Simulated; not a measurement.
# CrO3Pb, r2SCAN: a self-consistent calculation at fixed positions

Program: an electronic-structure code (development build), plane waves with its own PAW datasets. The cell is a known structure type with other elements put in, at an estimated volume. It was generated, and needn't be a real material.

## Input

Lengths are in Å, energies in eV and positions fractional. Keys for the starting density, mixing and convergence are left out.

```yaml
crystal:
  lattice:
    - [3.79783143, 0.0, 0.0]
    - [0.0, 3.79783143, 0.0]
    - [0.0, 0.0, 3.79783143]
  atoms:
    - { symbol: Cr, position: [0.0, 0.0, 0.0], spin: 2.0 }
    - { symbol: O, position: [0.5, 0.0, 0.0] }
    - { symbol: O, position: [0.0, 0.5, 0.0] }
    - { symbol: O, position: [0.0, 0.0, 0.5] }
    - { symbol: Pb, position: [0.5, 0.5, 0.5] }
kpoints:
  mp_grid: { grid: [5, 5, 5], shift: [0.5, 0.5, 0.5] }
magnetization:
  spin_polarized: true
scf:
  occupations: { method: gaussian, width: 0.0374 }
  lower_state_search: "off"
hamiltonian:
  pseudopotentials: { kind: paw }
  xc: r2scan
basis:
  ecutwfc: 500
```

## Result

- Free energy: -17010.1659 eV per cell, -3402.0332 eV per atom (its zero depends on the PAW datasets)
- Energy extrapolated to zero smearing: -17010.1648 eV per cell
- Valence electrons: 46
- k-points at the start of the run: 10
- Spin: collinear
- Total spin moment of the cell: about 2.0 μB

Electrons near each atom are the smooth valence density's integral over a sphere (radii in Å: Cr 1.40, O 0.95, Pb 1.40). The spheres may overlap, only waves up to 11 Å⁻¹ are summed, and the values aren't ionic charges. The spin moments are the program's own, from other spheres that don't overlap.

| Atom | Electrons | Spin moment, μB |
|---|---|---|
| Cr 1 | 14.78 | 1.80 |
| O 2 | 5.76 | -0.05 |
| O 3 | 5.76 | -0.05 |
| O 4 | 5.76 | -0.05 |
| Pb 5 | 11.82 | -0.03 |

Long-wave Fourier components of the smooth valence density, as its integral over the cell times exp(-iG·r), in electrons:

| h k l | d, Å | Re | Im |
|---|---|---|---|
| 0 0 1 | 3.798 | 6.42 | 0.00 |
| 0 1 0 | 3.798 | 6.42 | 0.00 |
| 1 0 0 | 3.798 | 6.42 | 0.00 |
| 0 1 1 | 2.686 | 11.0 | 0.00 |
| 0 1 -1 | 2.686 | 11.0 | 0.00 |
| 1 0 1 | 2.686 | 11.0 | 0.00 |
| 1 0 -1 | 2.686 | 11.0 | 0.00 |
| 1 1 0 | 2.686 | 11.0 | 0.00 |
| 1 -1 0 | 2.686 | 11.0 | 0.00 |
| 1 1 1 | 2.193 | -8.11 | 0.00 |
| 1 1 -1 | 2.193 | -8.11 | 0.00 |
| 1 -1 1 | 2.193 | -8.11 | 0.00 |
| 1 -1 -1 | 2.193 | -8.11 | 0.00 |
| 0 0 2 | 1.899 | 18.6 | 0.00 |

This state isn't known to be the ground state.
